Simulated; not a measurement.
# CsSbF6, r2SCANh: a self-consistent calculation at fixed positions

Program: an electronic-structure code (development build), plane waves with its own PAW datasets. The cell matches entry 1529843 of the Crystallography Open Database, at 1.045 times its volume per atom.

## Input

Lengths are in Å, energies in eV and positions fractional. Keys for the starting density, mixing and convergence are left out.

```yaml
crystal:
  lattice:
    - [4.010681, 2.31557, 2.794558]
    - [-4.010681, 2.31557, 2.794558]
    - [0.0, -4.631139, 2.794558]
  atoms:
    - { symbol: Cs, position: [0.5, 0.5, 0.5] }
    - { symbol: Sb, position: [0.0, 0.0, 0.0] }
    - { symbol: F, position: [0.1993, 0.2839, 0.9179] }
    - { symbol: F, position: [0.9179, 0.1993, 0.2839] }
    - { symbol: F, position: [0.2839, 0.9179, 0.1993] }
    - { symbol: F, position: [0.8007, 0.7161, 0.0821] }
    - { symbol: F, position: [0.0821, 0.8007, 0.7161] }
    - { symbol: F, position: [0.7161, 0.0821, 0.8007] }
kpoints:
  mp_grid: { grid: [2, 2, 2], shift: [0, 0, 0] }
magnetization:
  spin_polarized: false
scf:
  occupations: { method: fermi_dirac }
hamiltonian:
  pseudopotentials: { kind: paw }
  xc: r2scanh
basis:
  ecutwfc: 500
```

## Result

The hybrid ran on the mesh above. Its free energy and density were then corrected to a 4×4×4 mesh, by adding the change that an r2SCAN run showed between the two meshes.

- Free energy: -17047.5175 eV per cell, -2130.9397 eV per atom (its zero depends on the PAW datasets)
- Valence electrons: 66
- k-points at the start of the run: 4
- Spin: not polarised

Electrons near each atom are the smooth valence density's integral over a sphere (radii in Å: Cs 1.40, Sb 1.40, F 0.96). The spheres may overlap, only waves up to 11 Å⁻¹ are summed, and the values aren't ionic charges.

| Atom | Electrons |
|---|---|
| Cs 1 | 6.68 |
| Sb 2 | 14.21 |
| F 3 | 6.77 |
| F 4 | 6.77 |
| F 5 | 6.77 |
| F 6 | 6.77 |
| F 7 | 6.77 |
| F 8 | 6.77 |

Long-wave Fourier components of the smooth valence density, as the integral over the cell of the density times exp(-iG·r), in electrons:

| h k l | d, Å | Re | Im |
|---|---|---|---|
| 0 1 0 | 5.349 | 18.5 | 0.00 |
| 1 0 0 | 5.349 | 18.5 | 0.00 |
| 0 0 1 | 5.349 | 18.5 | 0.00 |
| 1 -1 0 | 4.011 | 15.0 | 0.00 |
| 0 1 -1 | 4.011 | 15.0 | 0.00 |
| 1 0 -1 | 4.011 | 15.0 | 0.00 |
| 0 1 1 | 3.589 | 14.3 | 0.00 |
| 1 1 0 | 3.589 | 14.3 | 0.00 |
| 1 0 1 | 3.589 | 14.3 | 0.00 |
| 1 -1 1 | 3.209 | 12.2 | 0.00 |
| 1 -1 -1 | 3.209 | 12.2 | 0.00 |
| 1 1 -1 | 3.209 | 12.2 | 0.00 |
| 1 1 1 | 2.795 | -20.2 | 0.00 |
| 0 2 0 | 2.675 | -2.17 | 0.00 |

This state isn't known to be the ground state.
